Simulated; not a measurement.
# Ir3Bi, r2SCAN: a self-consistent calculation at fixed positions

Program: an electronic-structure code (development build), plane waves with its own PAW datasets. The cell is a known structure type with other elements put in, at an estimated volume. It was generated, and needn't be a real material.

## Input

Lengths are in Å, energies in eV and positions fractional. Keys for the starting density, mixing and convergence are left out.

```yaml
crystal:
  lattice:
    - [4.244487, 0.0, 0.0]
    - [0.0, 4.244487, 0.0]
    - [0.0, 0.0, 4.244487]
  atoms:
    - { symbol: Ir, position: [0.0, 0.5, 0.5] }
    - { symbol: Ir, position: [0.5, 0.0, 0.5] }
    - { symbol: Ir, position: [0.5, 0.5, 0.0] }
    - { symbol: Bi, position: [0.0, 0.0, 0.0] }
kpoints:
  mp_grid: { grid: [4, 4, 4], shift: [0.0, 0.0, 0.0] }
magnetization:
  spin_polarized: false
scf:
  occupations: { method: fermi_dirac }
  lower_state_search: "off"
hamiltonian:
  pseudopotentials: { kind: paw }
  xc: r2scan
basis:
  ecutwfc: 500
```

## Result

- Free energy: -48254.5738 eV per cell, -12063.6434 eV per atom (its zero depends on the PAW datasets)
- Energy extrapolated to zero smearing: -48254.5442 eV per cell
- Valence electrons: 66
- k-points at the start of the run: 10
- Spin: not polarised

Electrons near each atom are the smooth valence density's integral over a sphere (radii in Å: Ir 1.40, Bi 1.40). The spheres may overlap, only waves up to 11 Å⁻¹ are summed, and the values aren't ionic charges.

| Atom | Electrons |
|---|---|
| Ir 1 | 15.72 |
| Ir 2 | 15.72 |
| Ir 3 | 15.72 |
| Bi 4 | 12.80 |

Long-wave Fourier components of the smooth valence density, as its integral over the cell times exp(-iG·r), in electrons:

| h k l | d, Å | Re | Im |
|---|---|---|---|
| 0 0 1 | 4.245 | -2.37 | 0.00 |
| 0 1 0 | 4.245 | -2.37 | 0.00 |
| 1 0 0 | 4.245 | -2.37 | 0.00 |
| 0 1 1 | 3.001 | -2.10 | 0.00 |
| 0 1 -1 | 3.001 | -2.10 | 0.00 |
| 1 0 1 | 3.001 | -2.10 | 0.00 |
| 1 0 -1 | 3.001 | -2.10 | 0.00 |
| 1 1 0 | 3.001 | -2.10 | 0.00 |
| 1 -1 0 | 3.001 | -2.10 | 0.00 |
| 1 1 1 | 2.451 | 29.6 | 0.00 |
| 1 1 -1 | 2.451 | 29.6 | 0.00 |
| 1 -1 1 | 2.451 | 29.6 | 0.00 |
| 1 -1 -1 | 2.451 | 29.6 | 0.00 |
| 0 0 2 | 2.122 | 23.8 | 0.00 |

This state isn't known to be the ground state.
